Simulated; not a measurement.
# Yb2Au4, PBE +U: a self-consistent calculation at fixed positions

Program: an electronic-structure code (development build), plane waves with its own PAW datasets. The cell is a known structure type with other elements put in, at an estimated volume. It was generated, and needn't be a real material.

## Input

Lengths are in Å, energies in eV and positions fractional. Keys for the starting density, mixing and convergence are left out.

```yaml
crystal:
  lattice:
    - [0.0, 7.72520565, 0.0]
    - [4.46015425, 0.0, 0.0]
    - [0.0, 0.0, 3.21664482]
  atoms:
    - { symbol: Yb, position: [0.0, 0.0, 0.0] }
    - { symbol: Yb, position: [0.5, 0.5, 0.0] }
    - { symbol: Au, position: [0.33335, 0.99995, 0.5] }
    - { symbol: Au, position: [0.83335, 0.49995, 0.5] }
    - { symbol: Au, position: [0.16665, 0.49995, 0.5] }
    - { symbol: Au, position: [0.66665, 0.99995, 0.5] }
kpoints:
  mp_grid: { grid: [3, 4, 6], shift: [0.5, 0.0, 0.5] }
magnetization:
  spin_polarized: false
scf:
  occupations: { method: fermi_dirac }
hamiltonian:
  pseudopotentials: { kind: paw }
  xc: pbe
  hubbard:
    projectors: all-electron-ortho-atomic
    sites: [{ species: Yb, l: f, u_eff: 3.18 }]
basis:
  ecutwfc: 420
```

## Result

- Free energy: -80189.5222 eV per cell, -13364.9204 eV per atom (its zero depends on the PAW datasets)
- Energy extrapolated to zero smearing: -80189.4728 eV per cell
- Valence electrons: 124
- k-points at the start of the run: 18
- Spin: not polarised

Electrons near each atom are the smooth valence density's integral over a sphere (radii in Å: Yb 1.40, Au 1.40). The spheres may overlap, only waves up to 11 Å⁻¹ are summed, and the values aren't ionic charges.

| Atom | Electrons |
|---|---|
| Yb 1 | 22.27 |
| Yb 2 | 22.27 |
| Au 3 | 18.16 |
| Au 4 | 18.16 |
| Au 5 | 18.16 |
| Au 6 | 18.16 |

Eigenvalues of the Hubbard occupation matrices (for one spin):

- Yb 1 4f: 0.98 0.98 0.99 0.99 0.99 0.99 0.99
- Yb 2 4f: 0.98 0.98 0.99 0.99 0.99 0.99 0.99

Long-wave Fourier components of the smooth valence density, as the integral over the cell of the density times exp(-iG·r), in electrons:

| h k l | d, Å | Re | Im |
|---|---|---|---|
| 1 1 0 | 3.863 | 9.33 | -0.01 |
| 1 -1 0 | 3.863 | 9.33 | 0.01 |
| 2 0 0 | 3.863 | 9.35 | 0.00 |
| 0 0 1 | 3.217 | -15.3 | 0.00 |
| 1 1 1 | 2.472 | 48.0 | 0.01 |
| 1 1 -1 | 2.472 | 48.0 | 0.01 |
| 1 -1 1 | 2.472 | 48.0 | -0.01 |
| 1 -1 -1 | 2.472 | 48.0 | -0.01 |
| 2 0 1 | 2.472 | 48.0 | 0.00 |
| 2 0 -1 | 2.472 | 48.0 | 0.00 |
| 0 2 0 | 2.230 | 59.9 | 0.02 |
| 3 1 0 | 2.230 | 59.9 | 0.01 |
| 3 -1 0 | 2.230 | 59.9 | -0.01 |
| 2 2 0 | 1.931 | 9.65 | -0.01 |

This state isn't known to be the ground state.
